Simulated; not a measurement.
# Ga4Re4Ca4, a composed functional: a self-consistent calculation at fixed positions

Program: an electronic-structure code (development build), plane waves with its own PAW datasets. The cell is a known structure type with other elements put in, then strained and with its atoms displaced. It was generated, and needn't be a real material.

## Input

Lengths are in Å, energies in eV and positions fractional. Keys for the starting density, mixing and convergence are left out.

```yaml
crystal:
  lattice:
    - [7.253205, 0.039065, -0.08868]
    - [0.024366, 4.319484, 0.010825]
    - [-0.094172, 0.01843, 7.997641]
  atoms:
    - { symbol: Ga, position: [0.183787, 0.269603, 0.072591] }
    - { symbol: Ga, position: [0.325349, 0.766031, 0.584785] }
    - { symbol: Ga, position: [0.708577, 0.260242, 0.422131] }
    - { symbol: Ga, position: [0.845387, 0.744477, 0.935519] }
    - { symbol: Re, position: [0.314503, 0.278056, 0.391778] }
    - { symbol: Re, position: [0.20446, 0.762527, 0.876874] }
    - { symbol: Re, position: [0.78474, 0.229677, 0.076277] }
    - { symbol: Re, position: [0.696628, 0.744725, 0.609921] }
    - { symbol: Ca, position: [0.018037, 0.240641, 0.691251] }
    - { symbol: Ca, position: [0.512164, 0.759202, 0.180672] }
    - { symbol: Ca, position: [0.498774, 0.262634, 0.789759] }
    - { symbol: Ca, position: [0.980655, 0.779187, 0.324285] }
kpoints:
  mp_grid: { grid: [3, 4, 3], shift: [0.5, 0.5, 0.5] }
magnetization:
  spin_polarized: false
scf:
  occupations: { method: fermi_dirac }
  lower_state_search: "off"
hamiltonian:
  pseudopotentials: { kind: paw }
  xc: { exchange: r2scan, correlation: pbe }
basis:
  ecutwfc: 500
```

## Result

- Free energy: -65953.6505 eV per cell, -5496.1375 eV per atom (its zero depends on the PAW datasets)
- Energy extrapolated to zero smearing: -65953.4399 eV per cell
- Valence electrons: 152
- k-points at the start of the run: 18
- Spin: not polarised

Electrons near each atom are the smooth valence density's integral over a sphere (radii in Å: Ga 1.40, Re 1.40, Ca 1.40). The spheres may overlap, only waves up to 11 Å⁻¹ are summed, and the values aren't ionic charges.

| Atom | Electrons |
|---|---|
| Ga 1 | 12.10 |
| Ga 2 | 12.36 |
| Ga 3 | 12.19 |
| Ga 4 | 12.38 |
| Re 5 | 13.42 |
| Re 6 | 13.62 |
| Re 7 | 13.58 |
| Re 8 | 13.49 |
| Ca 9 | 8.58 |
| Ca 10 | 8.53 |
| Ca 11 | 8.58 |
| Ca 12 | 8.49 |

Long-wave Fourier components of the smooth valence density, as its integral over the cell times exp(-iG·r), in electrons:

| h k l | d, Å | Re | Im |
|---|---|---|---|
| 0 0 1 | 7.996 | 0.37 | 4.21 |
| 1 0 0 | 7.251 | -0.06 | 1.09 |
| 1 0 -1 | 5.437 | 13.4 | -0.23 |
| 1 0 1 | 5.308 | 20.7 | 1.20 |
| 0 1 0 | 4.319 | 0.27 | 0.16 |
| 0 0 2 | 3.998 | 15.3 | -0.33 |
| 0 1 1 | 3.808 | -17.5 | -0.15 |
| 0 1 -1 | 3.792 | 19.5 | -1.16 |
| 1 1 0 | 3.729 | 1.93 | 2.10 |
| 1 -1 0 | 3.693 | 2.10 | 0.44 |
| 2 0 0 | 3.626 | -31.3 | 4.16 |
| 1 0 -2 | 3.537 | -1.39 | 0.37 |
| 1 0 2 | 3.466 | 8.53 | 11.7 |
| 1 1 -1 | 3.390 | -7.77 | 0.28 |

This state isn't known to be the ground state.
